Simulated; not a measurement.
# O6CoReSr2, PBE with spin-orbit coupling: a self-consistent calculation at fixed positions

Program: an electronic-structure code (development build), plane waves with its own PAW datasets. The cell is strained, with displaced atoms. It was generated, and needn't be a real material.

## Input

Lengths are in Å, energies in eV and positions fractional. Keys for the starting density, mixing and convergence are left out.

```yaml
crystal:
  lattice:
    - [0.009684, 5.533594, -0.004602]
    - [5.554785, 0.009684, 0.001539]
    - [2.781135, 2.774929, -3.963611]
  atoms:
    - { symbol: O, position: [0.246264, 0.3259, 0.975555] }
    - { symbol: O, position: [0.293707, 0.77298, 0.009739] }
    - { symbol: O, position: [0.736691, 0.691565, 0.036441] }
    - { symbol: O, position: [0.702398, 0.212295, 0.013341] }
    - { symbol: Co, position: [0.983217, 0.00163, 0.009311] }
    - { symbol: Re, position: [0.479291, 0.468133, 0.034777] }
    - { symbol: Sr, position: [0.772579, 0.244632, 0.500496] }
    - { symbol: Sr, position: [0.236511, 0.719601, 0.511809] }
    - { symbol: O, position: [0.227138, 0.258238, 0.523554] }
    - { symbol: O, position: [0.728094, 0.728568, 0.535732] }
kpoints:
  mp_grid: { grid: [4, 4, 5], shift: [0.0, 0.0, 0.0] }
magnetization:
  noncollinear: true
  spin_orbit: true
scf:
  occupations: { method: fermi_dirac, width: 0.0222 }
hamiltonian:
  pseudopotentials: { kind: paw_fr }
  xc: pbe
basis:
  ecutwfc: 420
```

## Result

- Free energy: -26519.8182 eV per cell, -2651.9818 eV per atom (its zero depends on the PAW datasets)
- Energy extrapolated to zero smearing: -26519.8118 eV per cell
- Valence electrons: 88
- k-points at the start of the run: 42
- Spin: spinor wavefunctions, with every site's spin moment under 0.01 μB

Electrons near each atom are the smooth valence density's integral over a sphere (radii in Å: O 0.95, Co 1.39, Re 1.40, Sr 1.40). The spheres may overlap, only waves up to 11 Å⁻¹ are summed, and the values aren't ionic charges.

| Atom | Electrons |
|---|---|
| O 1 | 5.85 |
| O 2 | 5.71 |
| O 3 | 5.74 |
| O 4 | 5.77 |
| Co 5 | 16.91 |
| Re 6 | 15.01 |
| Sr 7 | 8.07 |
| Sr 8 | 8.09 |
| O 9 | 5.75 |
| O 10 | 5.70 |

Long-wave Fourier components of the smooth valence density, as its integral over the cell times exp(-iG·r), in electrons:

| h k l | d, Å | Re | Im |
|---|---|---|---|
| 0 1 0 | 4.550 | -0.59 | -2.00 |
| 0 1 1 | 4.547 | 4.24 | -0.61 |
| 1 0 1 | 4.540 | 0.94 | 1.91 |
| 1 0 0 | 4.533 | 1.83 | 0.05 |
| 0 0 1 | 3.962 | 21.9 | -1.77 |
| 1 1 1 | 3.927 | 21.5 | 1.27 |
| 1 -1 0 | 3.913 | 21.2 | 5.00 |
| 1 1 2 | 2.790 | 18.5 | 0.61 |
| 1 1 0 | 2.788 | 18.7 | 3.14 |
| 1 -1 1 | 2.787 | 17.6 | -0.80 |
| 1 -1 -1 | 2.782 | 19.1 | 0.79 |
| 0 2 1 | 2.777 | 21.2 | 1.91 |
| 2 0 1 | 2.767 | 20.3 | 1.92 |
| 0 1 -1 | 2.386 | 4.37 | -1.43 |

A later search on this cell and these settings reached a state 76 meV per atom lower, so the state above isn't the ground state.
